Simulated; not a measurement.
# Mn2Ca6C6O, PBE: a self-consistent calculation at fixed positions

Program: an electronic-structure code (development build), plane waves with its own PAW datasets. The cell is a known structure type with other elements put in, at an estimated volume. It was generated, and needn't be a real material.

## Input

Lengths are in Å, energies in eV and positions fractional. Keys for the starting density, mixing and convergence are left out.

```yaml
crystal:
  lattice:
    - [4.484728, 2.589261, 3.091073]
    - [-4.484728, 2.589261, 3.091073]
    - [0.0, -5.178511, 3.091073]
  atoms:
    - { symbol: Mn, position: [0.37701, 0.37701, 0.37701] }
    - { symbol: Mn, position: [0.62299, 0.62299, 0.62299] }
    - { symbol: Ca, position: [0.2045, 0.35709, 0.89291] }
    - { symbol: Ca, position: [0.89291, 0.2045, 0.35709] }
    - { symbol: Ca, position: [0.35709, 0.89291, 0.2045] }
    - { symbol: Ca, position: [0.7955, 0.64291, 0.10709] }
    - { symbol: Ca, position: [0.10709, 0.7955, 0.64291] }
    - { symbol: Ca, position: [0.64291, 0.10709, 0.7955] }
    - { symbol: C, position: [0.5355, 0.2818, 0.1568] }
    - { symbol: C, position: [0.1568, 0.5355, 0.2818] }
    - { symbol: C, position: [0.2818, 0.1568, 0.5355] }
    - { symbol: C, position: [0.4645, 0.7182, 0.8432] }
    - { symbol: C, position: [0.8432, 0.4645, 0.7182] }
    - { symbol: C, position: [0.7182, 0.8432, 0.4645] }
    - { symbol: O, position: [0.0, 0.0, 0.0] }
kpoints:
  mp_grid: { grid: [3, 3, 3], shift: [0.5, 0.5, 0.5] }
magnetization:
  spin_polarized: false
scf:
  occupations: { method: fermi_dirac }
  lower_state_search: "off"
hamiltonian:
  pseudopotentials: { kind: paw }
  xc: pbe
basis:
  ecutwfc: 420
```

## Result

- Free energy: -20770.8808 eV per cell, -1384.7254 eV per atom (its zero depends on the PAW datasets)
- Energy extrapolated to zero smearing: -20770.7584 eV per cell
- Valence electrons: 120
- k-points at the start of the run: 6
- Spin: not polarised

Electrons near each atom are the smooth valence density's integral over a sphere (radii in Å: Mn 1.40, Ca 1.40, C 1.06, O 0.95). The spheres may overlap, only waves up to 11 Å⁻¹ are summed, and the values aren't ionic charges.

| Atom | Electrons |
|---|---|
| Mn 1 | 15.93 |
| Mn 2 | 15.93 |
| Ca 3 | 8.67 |
| Ca 4 | 8.67 |
| Ca 5 | 8.67 |
| Ca 6 | 8.67 |
| Ca 7 | 8.67 |
| Ca 8 | 8.67 |
| C 9 | 3.75 |
| C 10 | 3.75 |
| C 11 | 3.75 |
| C 12 | 3.75 |
| C 13 | 3.75 |
| C 14 | 3.75 |
| O 15 | 5.56 |

Long-wave Fourier components of the smooth valence density, as its integral over the cell times exp(-iG·r), in electrons:

| h k l | d, Å | Re | Im |
|---|---|---|---|
| 0 0 1 | 5.955 | -10.7 | 0.00 |
| 0 1 0 | 5.955 | -10.7 | 0.00 |
| 1 0 0 | 5.955 | -10.7 | 0.00 |
| 1 -1 0 | 4.485 | 18.7 | 0.00 |
| 0 1 -1 | 4.485 | 18.7 | 0.00 |
| 1 0 -1 | 4.485 | 18.7 | 0.00 |
| 0 1 1 | 3.981 | -1.06 | 0.00 |
| 1 0 1 | 3.981 | -1.06 | 0.00 |
| 1 1 0 | 3.981 | -1.06 | 0.00 |
| 1 -1 1 | 3.582 | -9.15 | 0.00 |
| 1 -1 -1 | 3.582 | -9.15 | 0.00 |
| 1 1 -1 | 3.582 | -9.15 | 0.00 |
| 1 1 1 | 3.091 | 0.49 | 0.00 |
| 0 0 2 | 2.977 | -6.37 | 0.00 |

This state isn't known to be the ground state.
